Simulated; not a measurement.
# Bi3Sm3Mg3, a composed functional: a self-consistent calculation at fixed positions

Program: an electronic-structure code (development build), plane waves with its own PAW datasets. The cell is a known structure type with other elements put in, at an estimated volume. It was generated, and needn't be a real material.

## Input

Lengths are in Å, energies in eV and positions fractional. Keys for the starting density, mixing and convergence are left out.

```yaml
crystal:
  lattice:
    - [3.896529, 6.748985, 0.0]
    - [-3.896529, 6.748985, 0.0]
    - [0.0, 0.0, 4.775772]
  atoms:
    - { symbol: Bi, position: [0.3333, 0.3334, 0.5] }
    - { symbol: Bi, position: [0.6667, 0.6666, 0.5] }
    - { symbol: Bi, position: [0.0, 0.0, 0.0] }
    - { symbol: Sm, position: [0.57295, 0.42705, 0.0] }
    - { symbol: Sm, position: [0.42705, 0.0, 0.0] }
    - { symbol: Sm, position: [0.0, 0.57295, 0.0] }
    - { symbol: Mg, position: [0.2437, 0.7563, 0.5] }
    - { symbol: Mg, position: [0.7563, 0.0, 0.5] }
    - { symbol: Mg, position: [0.0, 0.2437, 0.5] }
kpoints:
  mp_grid: { grid: [3, 3, 4], shift: [0.0, 0.0, 0.0] }
magnetization:
  spin_polarized: false
scf:
  occupations: { method: fermi_dirac }
  lower_state_search: "off"
hamiltonian:
  pseudopotentials: { kind: paw }
  xc: { exchange: slater, correlation: none }
basis:
  ecutwfc: 420
```

## Result

- Free energy: -64811.9244 eV per cell, -7201.3249 eV per atom (its zero depends on the PAW datasets)
- Energy extrapolated to zero smearing: -64810.6128 eV per cell
- Valence electrons: 123
- k-points at the start of the run: 12
- Spin: not polarised

Electrons near each atom are the smooth valence density's integral over a sphere (radii in Å: Bi 1.40, Sm 1.40, Mg 1.40). The spheres may overlap, only waves up to 11 Å⁻¹ are summed, and the values aren't ionic charges.

| Atom | Electrons |
|---|---|
| Bi 1 | 13.00 |
| Bi 2 | 13.00 |
| Bi 3 | 12.95 |
| Sm 4 | 13.67 |
| Sm 5 | 13.67 |
| Sm 6 | 13.67 |
| Mg 7 | 8.92 |
| Mg 8 | 8.92 |
| Mg 9 | 8.92 |

Long-wave Fourier components of the smooth valence density, as its integral over the cell times exp(-iG·r), in electrons:

| h k l | d, Å | Re | Im |
|---|---|---|---|
| 0 1 0 | 6.749 | -1.15 | 0.00 |
| 1 1 0 | 6.749 | -1.13 | 0.00 |
| 1 0 0 | 6.749 | -1.13 | 0.00 |
| 0 0 1 | 4.776 | -0.49 | 0.00 |
| 0 1 1 | 3.898 | 3.05 | 0.00 |
| 0 1 -1 | 3.898 | 3.05 | 0.00 |
| 1 1 1 | 3.898 | 3.04 | 0.00 |
| 1 1 -1 | 3.898 | 3.04 | 0.00 |
| 1 0 1 | 3.898 | 3.04 | 0.00 |
| 1 0 -1 | 3.898 | 3.04 | 0.00 |
| 1 2 0 | 3.897 | 10.2 | -2.93 |
| 1 -1 0 | 3.897 | 10.2 | -2.93 |
| 2 1 0 | 3.897 | 10.2 | 2.93 |
| 0 2 0 | 3.374 | 13.8 | 0.00 |

This state isn't known to be the ground state.
